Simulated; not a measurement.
# Pb2CoTeO6, r2SCAN: a self-consistent calculation at fixed positions

Program: an electronic-structure code (development build), plane waves with its own PAW datasets. The cell is a slab in vacuum. It was generated, and needn't be a real material.

## Input

Lengths are in Å, energies in eV and positions fractional. Keys for the starting density, mixing and convergence are left out.

```yaml
crystal:
  lattice:
    - [5.662095, 0.0, 0.0]
    - [0.095366, 7.865323, 0.0]
    - [0.0, 0.0, 15.563316]
  atoms:
    - { symbol: Pb, position: [0.875157, 0.378972, 0.14582] }
    - { symbol: Pb, position: [0.877455, 0.869481, 0.149378] }
    - { symbol: Co, position: [0.377385, 0.59592, 0.13449] }
    - { symbol: Te, position: [0.383697, 0.12946, 0.142099] }
    - { symbol: O, position: [0.118478, 0.119932, 0.042053] }
    - { symbol: O, position: [0.648244, 0.621486, 0.044304] }
    - { symbol: O, position: [0.127488, 0.614162, 0.041622] }
    - { symbol: O, position: [0.609374, 0.135776, 0.056307] }
    - { symbol: O, position: [0.362195, 0.887629, 0.135667] }
    - { symbol: O, position: [0.385963, 0.350647, 0.140617] }
kpoints:
  mp_grid: { grid: [3, 3, 1], shift: [0.5, 0.5, 0.0] }
magnetization:
  spin_polarized: false
scf:
  occupations: { method: fermi_dirac }
  lower_state_search: "off"
hamiltonian:
  pseudopotentials: { kind: paw }
  xc: r2scan
basis:
  ecutwfc: 500
```

## Result

- Free energy: -39362.4133 eV per cell, -3936.2413 eV per atom (its zero depends on the PAW datasets)
- Energy extrapolated to zero smearing: -39362.2867 eV per cell
- Valence electrons: 97
- k-points at the start of the run: 5
- Spin: not polarised

Electrons near each atom are the smooth valence density's integral over a sphere (radii in Å: Pb 1.40, Co 1.39, Te 1.40, O 0.95). The spheres may overlap, only waves up to 11 Å⁻¹ are summed, and the values aren't ionic charges.

| Atom | Electrons |
|---|---|
| Pb 1 | 11.70 |
| Pb 2 | 11.66 |
| Co 3 | 16.35 |
| Te 4 | 15.22 |
| O 5 | 5.39 |
| O 6 | 5.31 |
| O 7 | 5.31 |
| O 8 | 5.62 |
| O 9 | 5.65 |
| O 10 | 5.87 |

Long-wave Fourier components of the smooth valence density, as its integral over the cell times exp(-iG·r), in electrons:

| h k l | d, Å | Re | Im |
|---|---|---|---|
| 0 0 1 | 15.563 | 68.0 | -61.8 |
| 0 1 0 | 7.865 | -3.26 | -2.32 |
| 0 0 2 | 7.782 | 5.97 | -77.6 |
| 0 1 1 | 7.020 | -4.84 | 0.44 |
| 0 1 -1 | 7.020 | -0.89 | -2.81 |
| 1 0 0 | 5.662 | -12.5 | -11.6 |
| 0 1 2 | 5.532 | -3.33 | 3.87 |
| 0 1 -2 | 5.532 | 0.62 | -2.08 |
| 1 0 1 | 5.321 | -16.4 | 1.27 |
| 1 0 -1 | 5.321 | -0.51 | -17.7 |
| 0 0 3 | 5.188 | -39.3 | -44.0 |
| 1 1 0 | 4.622 | 0.64 | 3.36 |
| 1 0 2 | 4.578 | -9.88 | 13.2 |
| 1 0 -2 | 4.578 | 12.2 | -13.2 |

This state isn't known to be the ground state.
